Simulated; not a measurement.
# F12Ga2PtCa, a composed functional: a self-consistent calculation at fixed positions

Program: an electronic-structure code (development build), plane waves with its own PAW datasets. The cell is a stack of two films. It was generated, and needn't be a real material.

## Input

Lengths are in Å, energies in eV and positions fractional. Keys for the starting density, mixing and convergence are left out.

```yaml
crystal:
  lattice:
    - [6.514975, 0.374045, -0.068599]
    - [1.599764, -4.322236, -0.141667]
    - [-0.086566, 0.226543, 8.704762]
  atoms:
    - { symbol: F, position: [0.020228, 0.239271, 0.125997] }
    - { symbol: F, position: [0.971014, 0.63701, 0.328497] }
    - { symbol: F, position: [0.031348, 0.728474, 0.039099] }
    - { symbol: F, position: [0.481773, 0.602798, 0.283865] }
    - { symbol: F, position: [0.521735, 0.194964, 0.077455] }
    - { symbol: F, position: [0.462632, 0.103163, 0.36823] }
    - { symbol: Ga, position: [0.249954, 0.421691, 0.206064] }
    - { symbol: Ga, position: [0.699827, 0.697129, 0.449484] }
    - { symbol: Pt, position: [0.169686, 0.61406, 0.644645] }
    - { symbol: F, position: [0.896273, 0.613756, 0.768444] }
    - { symbol: F, position: [0.982005, 0.005087, 0.600854] }
    - { symbol: F, position: [0.786312, 0.130588, 0.956176] }
    - { symbol: F, position: [0.439111, 0.614985, 0.528439] }
    - { symbol: F, position: [0.350475, 0.21582, 0.694513] }
    - { symbol: F, position: [0.285772, 0.715293, 0.818702] }
    - { symbol: Ca, position: [0.539761, 0.92368, 0.888119] }
kpoints:
  mp_grid: { grid: [3, 4, 2], shift: [0.0, 0.5, 0.0] }
magnetization:
  spin_polarized: false
scf:
  occupations: { method: fermi_dirac, width: 0.0823 }
  lower_state_search: "off"
hamiltonian:
  pseudopotentials: { kind: paw }
  xc: { exchange: pbe, correlation: pbe }
basis:
  ecutwfc: 420
```

## Result

- Free energy: -31598.5374 eV per cell, -1974.9086 eV per atom (its zero depends on the PAW datasets)
- Energy extrapolated to zero smearing: -31598.4251 eV per cell
- Valence electrons: 138
- k-points at the start of the run: 12
- Spin: not polarised

Electrons near each atom are the smooth valence density's integral over a sphere (radii in Å: F 0.96, Ga 1.40, Pt 1.40, Ca 1.40). The spheres may overlap, only waves up to 11 Å⁻¹ are summed, and the values aren't ionic charges.

| Atom | Electrons |
|---|---|
| F 1 | 6.55 |
| F 2 | 6.64 |
| F 3 | 6.49 |
| F 4 | 6.68 |
| F 5 | 6.69 |
| F 6 | 6.63 |
| Ga 7 | 11.82 |
| Ga 8 | 11.69 |
| Pt 9 | 17.40 |
| F 10 | 6.60 |
| F 11 | 6.67 |
| F 12 | 6.55 |
| F 13 | 6.68 |
| F 14 | 6.73 |
| F 15 | 6.81 |
| Ca 16 | 8.69 |

Long-wave Fourier components of the smooth valence density, as its integral over the cell times exp(-iG·r), in electrons:

| h k l | d, Å | Re | Im |
|---|---|---|---|
| 0 0 1 | 8.693 | -7.57 | 2.44 |
| 1 0 0 | 6.240 | -2.10 | -17.4 |
| 1 0 -1 | 5.074 | -0.81 | -3.83 |
| 1 0 1 | 5.065 | 9.75 | 11.1 |
| 0 1 0 | 4.402 | -17.5 | 19.1 |
| 0 0 2 | 4.347 | -5.31 | -8.51 |
| 1 1 0 | 4.226 | -11.8 | 28.0 |
| 0 1 -1 | 4.018 | 28.4 | -29.1 |
| 1 1 -1 | 3.885 | 5.41 | -1.95 |
| 0 1 1 | 3.842 | 0.15 | -11.4 |
| 1 1 1 | 3.722 | -1.65 | 16.0 |
| 1 0 -2 | 3.570 | 21.1 | 46.1 |
| 1 0 2 | 3.563 | -28.5 | 3.54 |
| 1 -1 0 | 3.185 | -4.63 | 8.54 |

This state isn't known to be the ground state.
